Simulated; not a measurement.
# Cm2As2, r2SCAN: a self-consistent calculation at fixed positions

Program: an electronic-structure code (development build), plane waves with its own PAW datasets. The cell is a known structure type with other elements put in, at an estimated volume. It was generated, and needn't be a real material.

## Input

Lengths are in Å, energies in eV and positions fractional. Keys for the starting density, mixing and convergence are left out.

```yaml
crystal:
  lattice:
    - [5.86563301, 2.9328165, 2.9328165]
    - [2.9328165, 5.86563301, 2.9328165]
    - [2.9328165, 2.9328165, 5.86563301]
  atoms:
    - { symbol: Cm, position: [0.0, 0.0, 0.0], spin: 7.0 }
    - { symbol: Cm, position: [0.5, 0.5, 0.5], spin: 7.0 }
    - { symbol: As, position: [0.25, 0.25, 0.25] }
    - { symbol: As, position: [0.75, 0.75, 0.75] }
kpoints:
  mp_grid: { grid: [5, 5, 5], shift: [0.5, 0.5, 0.5] }
magnetization:
  spin_polarized: true
scf:
  occupations: { method: fermi_dirac, width: 0.0353 }
hamiltonian:
  pseudopotentials: { kind: paw }
  xc: r2scan
basis:
  ecutwfc: 500
```

## Result

- Free energy: -42134.3653 eV per cell, -10533.5913 eV per atom (its zero depends on the PAW datasets)
- Energy extrapolated to zero smearing: -42134.3640 eV per cell
- Valence electrons: 66
- k-points at the start of the run: 19
- Spin: collinear
- Total spin moment of the cell: about 14.0 μB

Electrons near each atom are the smooth valence density's integral over a sphere (radii in Å: Cm 1.40, As 1.40). The spheres may overlap, only waves up to 11 Å⁻¹ are summed, and the values aren't ionic charges. The spin moments are the program's own, from other spheres that don't overlap.

| Atom | Electrons | Spin moment, μB |
|---|---|---|
| Cm 1 | 15.34 | 6.78 |
| Cm 2 | 15.34 | 6.78 |
| As 3 | 14.35 | -0.11 |
| As 4 | 14.35 | -0.11 |

Long-wave Fourier components of the smooth valence density, as its integral over the cell times exp(-iG·r), in electrons:

| h k l | d, Å | Re | Im |
|---|---|---|---|
| 0 1 1 | 3.386 | -0.55 | 0.00 |
| 1 0 1 | 3.386 | -0.55 | 0.00 |
| 1 1 0 | 3.386 | -0.55 | 0.00 |
| 2 2 2 | 3.386 | -0.55 | 0.00 |
| 2 1 1 | 2.933 | 38.6 | 0.00 |
| 1 1 2 | 2.933 | 38.6 | 0.00 |
| 1 2 1 | 2.933 | 38.6 | 0.00 |
| 0 1 -1 | 2.074 | 26.4 | 0.00 |
| 1 0 -1 | 2.074 | 26.4 | 0.00 |
| 1 -1 0 | 2.074 | 26.4 | 0.00 |
| 2 3 3 | 2.074 | 26.4 | 0.00 |
| 3 2 3 | 2.074 | 26.4 | 0.00 |
| 3 3 2 | 2.074 | 26.4 | 0.00 |
| 2 0 0 | 1.769 | -3.77 | 0.00 |

This state isn't known to be the ground state. An open f shell has many self-consistent states, and a run often ends in a higher one.
